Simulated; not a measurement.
# Au4Cl4, PBE: a self-consistent calculation at fixed positions

Program: an electronic-structure code (development build), plane waves with its own PAW datasets. The cell is a known structure type with other elements put in, then strained and with its atoms displaced. It was generated, and needn't be a real material.

## Input

Lengths are in Å, energies in eV and positions fractional. Keys for the starting density, mixing and convergence are left out.

```yaml
crystal:
  lattice:
    - [-3.274385, 3.470627, 4.326761]
    - [3.276707, -3.570558, 4.403462]
    - [3.269431, 3.565604, -4.40172]
  atoms:
    - { symbol: Au, position: [0.013569, 0.025051, 0.997955] }
    - { symbol: Au, position: [0.990752, 0.495243, 0.012685] }
    - { symbol: Au, position: [0.524306, 0.008437, 0.494781] }
    - { symbol: Au, position: [0.007762, 0.006656, 0.483962] }
    - { symbol: Cl, position: [0.464587, 0.20072, 0.276387] }
    - { symbol: Cl, position: [0.18993, 0.470142, 0.800045] }
    - { symbol: Cl, position: [0.582099, 0.835378, 0.757417] }
    - { symbol: Cl, position: [0.796649, 0.548222, 0.216123] }
kpoints:
  mp_grid: { grid: [4, 4, 4], shift: [0.0, 0.0, 0.0] }
magnetization:
  spin_polarized: false
scf:
  occupations: { method: fermi_dirac }
  lower_state_search: "off"
hamiltonian:
  pseudopotentials: { kind: paw }
  xc: pbe
basis:
  ecutwfc: 420
```

## Result

- Free energy: -56916.2609 eV per cell, -7114.5326 eV per atom (its zero depends on the PAW datasets)
- Energy extrapolated to zero smearing: -56916.2608 eV per cell
- Valence electrons: 104
- k-points at the start of the run: 36
- Spin: not polarised

Electrons near each atom are the smooth valence density's integral over a sphere (radii in Å: Au 1.40, Cl 1.28). The spheres may overlap, only waves up to 11 Å⁻¹ are summed, and the values aren't ionic charges.

| Atom | Electrons |
|---|---|
| Au 1 | 17.74 |
| Au 2 | 18.14 |
| Au 3 | 17.80 |
| Au 4 | 17.70 |
| Cl 5 | 6.26 |
| Cl 6 | 6.32 |
| Cl 7 | 6.23 |
| Cl 8 | 6.43 |

Long-wave Fourier components of the smooth valence density, as the integral over the cell of the density times exp(-iG·r), in electrons:

| h k l | d, Å | Re | Im |
|---|---|---|---|
| 0 1 -1 | 5.537 | -27.8 | -0.85 |
| 1 0 0 | 5.419 | 25.7 | 2.93 |
| 0 1 0 | 5.238 | 25.5 | -4.40 |
| 1 0 -1 | 5.236 | 27.1 | -0.96 |
| 1 -1 0 | 4.796 | -1.47 | 2.04 |
| 0 0 1 | 4.789 | 2.15 | -3.15 |
| 1 1 -1 | 4.364 | -0.29 | -5.70 |
| 1 -1 1 | 3.518 | -16.3 | 0.47 |
| 1 -1 -1 | 3.273 | 14.7 | 0.75 |
| 0 2 -1 | 3.253 | 10.6 | 0.69 |
| 1 1 -2 | 3.249 | 12.6 | -6.29 |
| 2 0 -1 | 3.203 | -10.7 | 6.86 |
| 1 1 0 | 3.202 | -9.28 | -1.21 |
| 1 -2 1 | 2.940 | 25.2 | 0.84 |

This state isn't known to be the ground state.
